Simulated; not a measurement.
# Pb2Bi2Cl2O4, PBE0: a self-consistent calculation at fixed positions

Program: an electronic-structure code (development build), plane waves with its own PAW datasets. The cell matches entry 9012425 of the Crystallography Open Database, at 1.029 times its volume per atom.

## Input

Lengths are in Å, energies in eV and positions fractional. Keys for the starting density, mixing and convergence are left out.

```yaml
crystal:
  lattice:
    - [-5.680481, 0.0, 0.0]
    - [0.0, -5.627986, 0.0]
    - [2.84024, 0.0, 6.271545]
  atoms:
    - { symbol: Pb, position: [0.385, 0.75, 0.77] }
    - { symbol: Pb, position: [0.615, 0.25, 0.23] }
    - { symbol: Bi, position: [0.09, 0.75, 0.18] }
    - { symbol: Bi, position: [0.91, 0.25, 0.82] }
    - { symbol: Cl, position: [0.75, 0.75, 0.5] }
    - { symbol: Cl, position: [0.25, 0.25, 0.5] }
    - { symbol: O, position: [0.75, 0.0, 0.0] }
    - { symbol: O, position: [0.25, 0.5, 0.0] }
    - { symbol: O, position: [0.25, 0.0, 0.0] }
    - { symbol: O, position: [0.75, 0.5, 0.0] }
kpoints:
  mp_grid: { grid: [2, 2, 2], shift: [0, 0, 0] }
magnetization:
  spin_polarized: false
scf:
  occupations: { method: fermi_dirac }
hamiltonian:
  pseudopotentials: { kind: paw }
  xc: pbe0
total_charge: 2
basis:
  ecutwfc: 420
```

## Result

The hybrid ran on the mesh above. Its free energy and density were then corrected to a 4×3×3 mesh, by adding the change that a PBE run showed between the two meshes.

- Free energy: -53053.0116 eV per cell, -5305.3012 eV per atom (its zero depends on the PAW datasets)
- Valence electrons: 94
- k-points at the start of the run: 6
- Spin: not polarised

Electrons near each atom are the smooth valence density's integral over a sphere (radii in Å: Pb 1.40, Bi 1.40, Cl 1.28, O 0.95). The spheres may overlap, only waves up to 11 Å⁻¹ are summed, and the values aren't ionic charges.

| Atom | Electrons |
|---|---|
| Pb 1 | 11.58 |
| Pb 2 | 11.58 |
| Bi 3 | 12.48 |
| Bi 4 | 12.48 |
| Cl 5 | 6.06 |
| Cl 6 | 6.06 |
| O 7 | 5.55 |
| O 8 | 5.55 |
| O 9 | 5.55 |
| O 10 | 5.55 |

Long-wave Fourier components of the smooth valence density, as its integral over the cell times exp(-iG·r), in electrons:

| h k l | d, Å | Re | Im |
|---|---|---|---|
| 0 0 1 | 6.271 | 24.1 | 0.00 |
| 1 0 0 | 5.175 | 3.17 | 0.00 |
| 1 0 -1 | 5.175 | 3.17 | 0.00 |
| 0 1 1 | 4.189 | -0.58 | 0.00 |
| 0 1 -1 | 4.189 | 0.58 | 0.00 |
| 1 1 0 | 3.809 | 13.1 | 0.00 |
| 1 1 -1 | 3.809 | -13.1 | 0.00 |
| 1 -1 0 | 3.809 | -13.1 | 0.00 |
| 1 -1 -1 | 3.809 | 13.1 | 0.00 |
| 1 0 1 | 3.367 | 6.97 | 0.00 |
| 1 0 -2 | 3.367 | 6.97 | 0.00 |
| 0 0 2 | 3.136 | 0.43 | 0.00 |
| 1 1 1 | 2.890 | 33.3 | 0.00 |
| 1 1 -2 | 2.890 | -33.3 | 0.00 |

This state isn't known to be the ground state.
